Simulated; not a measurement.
# Br6GaCs2, a composed functional: a self-consistent calculation at fixed positions

Program: an electronic-structure code (development build), plane waves with its own PAW datasets. The cell is a known structure type with other elements put in, then strained and with its atoms displaced. It was generated, and needn't be a real material.

## Input

Lengths are in Å, energies in eV and positions fractional. Keys for the starting density, mixing and convergence are left out.

```yaml
crystal:
  lattice:
    - [0.038965, 5.343722, 5.368722]
    - [5.345254, 0.124803, 5.282884]
    - [5.419419, 5.332049, 0.050637]
  atoms:
    - { symbol: Br, position: [0.761318, 0.248811, 0.239152] }
    - { symbol: Br, position: [0.253239, 0.756544, 0.228831] }
    - { symbol: Br, position: [0.246599, 0.748295, 0.752927] }
    - { symbol: Br, position: [0.750959, 0.251217, 0.750993] }
    - { symbol: Br, position: [0.240317, 0.25779, 0.747235] }
    - { symbol: Br, position: [0.757643, 0.748567, 0.248401] }
    - { symbol: Ga, position: [0.999635, 0.002256, 0.001034] }
    - { symbol: Cs, position: [0.243771, 0.262274, 0.24584] }
    - { symbol: Cs, position: [0.750506, 0.749652, 0.75121] }
kpoints:
  mp_grid: { grid: [3, 3, 3], shift: [0.0, 0.0, 0.0] }
magnetization:
  spin_polarized: false
scf:
  occupations: { method: tetrahedron }
  lower_state_search: "off"
hamiltonian:
  pseudopotentials: { kind: paw }
  xc: { exchange: r2scan, correlation: pbesol }
basis:
  ecutwfc: 500
```

## Result

- Free energy: -31993.6889 eV per cell, -3554.8543 eV per atom (its zero depends on the PAW datasets)
- Valence electrons: 73
- k-points at the start of the run: 14
- Spin: not polarised

Electrons near each atom are the smooth valence density's integral over a sphere (radii in Å: Br 1.40, Ga 1.40, Cs 1.40). The spheres may overlap, only waves up to 11 Å⁻¹ are summed, and the values aren't ionic charges.

| Atom | Electrons |
|---|---|
| Br 1 | 6.08 |
| Br 2 | 6.08 |
| Br 3 | 6.04 |
| Br 4 | 6.05 |
| Br 5 | 6.06 |
| Br 6 | 6.06 |
| Ga 7 | 11.69 |
| Cs 8 | 6.70 |
| Cs 9 | 6.69 |

Long-wave Fourier components of the smooth valence density, as its integral over the cell times exp(-iG·r), in electrons:

| h k l | d, Å | Re | Im |
|---|---|---|---|
| 1 1 1 | 6.217 | 12.4 | -0.20 |
| 1 0 0 | 6.157 | 12.9 | 0.02 |
| 0 0 1 | 6.137 | 13.0 | -0.01 |
| 0 1 0 | 6.024 | 10.8 | -0.14 |
| 0 1 1 | 5.362 | 9.62 | 0.10 |
| 1 1 0 | 5.299 | 9.63 | -0.32 |
| 1 0 1 | 5.273 | 9.70 | -0.69 |
| 1 1 2 | 3.801 | 10.6 | -1.15 |
| 2 1 1 | 3.787 | 10.6 | -0.38 |
| 1 0 -1 | 3.782 | 10.5 | 0.02 |
| 1 2 1 | 3.756 | 10.4 | -0.71 |
| 1 -1 0 | 3.720 | 10.3 | 1.02 |
| 0 1 -1 | 3.690 | 10.3 | 0.37 |
| 1 2 2 | 3.246 | 9.55 | -0.32 |

This state isn't known to be the ground state.
